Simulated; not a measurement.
# Lu2Pb4, a composed functional: a self-consistent calculation at fixed positions

Program: an electronic-structure code (development build), plane waves with its own PAW datasets. The cell is a known structure type with other elements put in, at an estimated volume, with no exact symmetry. It was generated, and needn't be a real material.

## Input

Lengths are in Å, energies in eV and positions fractional. Keys for the starting density, mixing and convergence are left out.

```yaml
crystal:
  lattice:
    - [0.0041193, 7.61009997, 0.00206214]
    - [3.79455452, 0.00205915, -0.0018055]
    - [1.90150391, 1.90172959, -6.70623758]
  atoms:
    - { symbol: Lu, position: [0.995245, 0.022334, 0.989631] }
    - { symbol: Lu, position: [0.495856, 0.003574, 0.001186] }
    - { symbol: Pb, position: [0.165282, 0.338721, 0.336838] }
    - { symbol: Pb, position: [0.665515, 0.329763, 0.337167] }
    - { symbol: Pb, position: [0.32911, 0.671748, 0.668082] }
    - { symbol: Pb, position: [0.82505, 0.671766, 0.662178] }
kpoints:
  mp_grid: { grid: [3, 5, 3], shift: [0.0, 0.5, 0.0] }
magnetization:
  spin_polarized: false
scf:
  occupations: { method: gaussian, width: 0.0625 }
  lower_state_search: "off"
hamiltonian:
  pseudopotentials: { kind: paw }
  xc:
    exchange: { pbe: { weight: 1.0, kappa: 1.028, mu: 0.1307 } }
    correlation: pbesol
basis:
  ecutwfc: 420
```

## Result

- Free energy: -76330.2007 eV per cell, -12721.7001 eV per atom (its zero depends on the PAW datasets)
- Energy extrapolated to zero smearing: -76330.1977 eV per cell
- Valence electrons: 106
- k-points at the start of the run: 23
- Spin: not polarised

Electrons near each atom are the smooth valence density's integral over a sphere (radii in Å: Lu 1.40, Pb 1.40). The spheres may overlap, only waves up to 11 Å⁻¹ are summed, and the values aren't ionic charges.

| Atom | Electrons |
|---|---|
| Lu 1 | 22.67 |
| Lu 2 | 22.67 |
| Pb 3 | 11.97 |
| Pb 4 | 11.97 |
| Pb 5 | 11.98 |
| Pb 6 | 11.98 |

Long-wave Fourier components of the smooth valence density, as its integral over the cell times exp(-iG·r), in electrons:

| h k l | d, Å | Re | Im |
|---|---|---|---|
| 1 0 0 | 7.322 | -0.27 | 0.24 |
| 0 0 1 | 6.706 | 20.4 | 1.47 |
| 1 0 1 | 5.794 | -0.06 | 0.92 |
| 1 0 -1 | 4.386 | -0.10 | -1.46 |
| 2 0 0 | 3.661 | 18.8 | 1.22 |
| 2 0 1 | 3.660 | 21.1 | 2.54 |
| 0 1 1 | 3.652 | 19.9 | -1.54 |
| 0 1 0 | 3.650 | 20.1 | -2.73 |
| 1 0 2 | 3.422 | 0.43 | 3.22 |
| 1 1 1 | 3.371 | 0.80 | -0.72 |
| 1 -1 0 | 3.367 | -0.49 | 2.55 |
| 0 0 2 | 3.353 | 20.5 | 2.32 |
| 1 1 0 | 3.175 | -0.11 | -1.77 |
| 1 -1 -1 | 3.175 | -0.06 | 0.52 |

This state isn't known to be the ground state.
